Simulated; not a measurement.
# NaGaHB, r2SCAN: a self-consistent calculation at fixed positions

Program: an electronic-structure code (development build), plane waves with its own PAW datasets. The cell is a known structure type with other elements put in, at an estimated volume. It was generated, and needn't be a real material.

## Input

Lengths are in Å, energies in eV and positions fractional. Keys for the starting density, mixing and convergence are left out.

```yaml
crystal:
  lattice:
    - [1.878789, 3.254157, 0.0]
    - [-1.878789, 3.254157, 0.0]
    - [0.0, 0.0, 4.48826]
  atoms:
    - { symbol: Na, position: [0.0, 0.0, 0.0] }
    - { symbol: Ga, position: [0.6667, 0.6666, 0.5494] }
    - { symbol: H, position: [0.6667, 0.6666, 0.9031] }
    - { symbol: B, position: [0.3333, 0.3334, 0.4444] }
kpoints:
  mp_grid: { grid: [6, 6, 4], shift: [0.0, 0.0, 0.5] }
magnetization:
  spin_polarized: false
scf:
  occupations: { method: fermi_dirac }
  lower_state_search: "off"
hamiltonian:
  pseudopotentials: { kind: paw }
  xc: r2scan
basis:
  ecutwfc: 500
```

## Result

- Free energy: -5449.7476 eV per cell, -1362.4369 eV per atom (its zero depends on the PAW datasets)
- Energy extrapolated to zero smearing: -5449.7287 eV per cell
- Valence electrons: 26
- k-points at the start of the run: 42
- Spin: not polarised

Electrons near each atom are the smooth valence density's integral over a sphere (radii in Å: Na 1.40, Ga 1.40, H 0.66, B 1.15). The spheres may overlap, only waves up to 11 Å⁻¹ are summed, and the values aren't ionic charges.

| Atom | Electrons |
|---|---|
| Na 1 | 8.33 |
| Ga 2 | 12.42 |
| H 3 | 0.69 |
| B 4 | 2.48 |

Long-wave Fourier components of the smooth valence density, as its integral over the cell times exp(-iG·r), in electrons:

| h k l | d, Å | Re | Im |
|---|---|---|---|
| 0 0 1 | 4.488 | -4.09 | 3.04 |
| 0 1 0 | 3.254 | 1.01 | 7.58 |
| 1 0 0 | 3.254 | 1.01 | 7.59 |
| 1 1 0 | 3.254 | 1.01 | -7.59 |
| 0 1 1 | 2.635 | 7.67 | -6.97 |
| 0 1 -1 | 2.635 | 13.3 | -4.30 |
| 1 0 1 | 2.635 | 7.67 | -6.97 |
| 1 0 -1 | 2.635 | 13.3 | -4.31 |
| 1 1 1 | 2.635 | 13.3 | 4.31 |
| 1 1 -1 | 2.635 | 7.67 | 6.97 |
| 0 0 2 | 2.244 | 12.8 | -3.30 |
| 1 2 0 | 1.879 | 12.3 | 0.00 |
| 1 -1 0 | 1.879 | 12.3 | 0.00 |
| 2 1 0 | 1.879 | 12.3 | 0.00 |

This state isn't known to be the ground state.
